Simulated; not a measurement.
# S4RuLi2, PBEsol with spin-orbit coupling: a self-consistent calculation at fixed positions

Program: an electronic-structure code (development build), plane waves with its own PAW datasets. The cell is a known structure type with other elements put in, at an estimated volume. It was generated, and needn't be a real material.

## Input

Lengths are in Å, energies in eV and positions fractional. Keys for the starting density, mixing and convergence are left out.

```yaml
crystal:
  lattice:
    - [0.0, 3.1457, 0.0]
    - [5.782995, 0.0, 0.0]
    - [-2.603534, 1.57285, -5.664866]
  atoms:
    - { symbol: S, position: [0.3675, 0.9726, 0.265] }
    - { symbol: S, position: [0.6325, 0.0274, 0.735] }
    - { symbol: Ru, position: [0.0, 0.0, 0.0], spin: 2, spin_axis: [-0.40491, 0.24462, -0.88103] }
    - { symbol: S, position: [0.8938, 0.4493, 0.2124] }
    - { symbol: S, position: [0.1062, 0.5507, 0.7876] }
    - { symbol: Li, position: [0.2561, 0.6904, 0.4878] }
    - { symbol: Li, position: [0.7439, 0.3096, 0.5122] }
kpoints:
  mp_grid: { grid: [6, 4, 3], shift: [0.0, 0.0, 0.0] }
magnetization:
  noncollinear: true
  spin_orbit: true
scf:
  occupations: { method: fermi_dirac, width: 0.0173 }
hamiltonian:
  pseudopotentials: { kind: paw_fr }
  xc: pbesol
basis:
  ecutwfc: 420
```

## Result

- Free energy: -9766.8408 eV per cell, -1395.2630 eV per atom (its zero depends on the PAW datasets)
- Energy extrapolated to zero smearing: -9766.8382 eV per cell
- Valence electrons: 46
- k-points at the start of the run: 38
- Spin: spinor wavefunctions
- Total spin moment of the cell: about (-0.4, -0.2, 0.1) μB

Electrons near each atom are the smooth valence density's integral over a sphere (radii in Å: S 1.32, Ru 1.40, Li 1.40). The spheres may overlap, only waves up to 11 Å⁻¹ are summed, and the values aren't ionic charges. The spin moments are the program's own, under a smooth weight round each atom that overlaps its neighbours', so an atom can show some of a neighbour's spin and they needn't add up to the total.

| Atom | Electrons | Spin moment (x, y, z), μB |
|---|---|---|
| S 1 | 5.40 | -0.04, -0.02, 0.01 |
| S 2 | 5.40 | -0.04, -0.02, 0.01 |
| Ru 3 | 15.46 | -0.26, -0.10, 0.05 |
| S 4 | 5.22 | -0.01, 0.00, -0.01 |
| S 5 | 5.22 | -0.01, 0.00, -0.01 |
| Li 6 | 3.36 | -0.01, 0.00, 0.00 |
| Li 7 | 3.36 | -0.01, 0.00, 0.00 |

Long-wave Fourier components of the smooth valence density, as its integral over the cell times exp(-iG·r), in electrons:

| h k l | d, Å | Re | Im |
|---|---|---|---|
| 0 0 1 | 5.665 | 9.98 | 0.00 |
| 0 1 0 | 5.255 | 11.7 | 0.00 |
| 0 1 -1 | 5.043 | 12.9 | 0.00 |
| 0 1 1 | 3.237 | 9.31 | 0.00 |
| 0 1 -2 | 3.090 | 9.19 | 0.00 |
| 1 0 0 | 3.031 | 10.0 | 0.00 |
| 1 0 1 | 3.031 | 10.0 | 0.00 |
| 0 2 -1 | 2.888 | 8.18 | 0.00 |
| 0 0 2 | 2.832 | 3.95 | 0.00 |
| 1 1 0 | 2.763 | 7.41 | 0.00 |
| 1 -1 1 | 2.763 | 7.41 | 0.00 |
| 0 2 0 | 2.627 | 12.6 | 0.00 |
| 0 2 -2 | 2.522 | -1.41 | 0.00 |
| 1 1 1 | 2.507 | -1.22 | 0.00 |

This state isn't known to be the ground state.
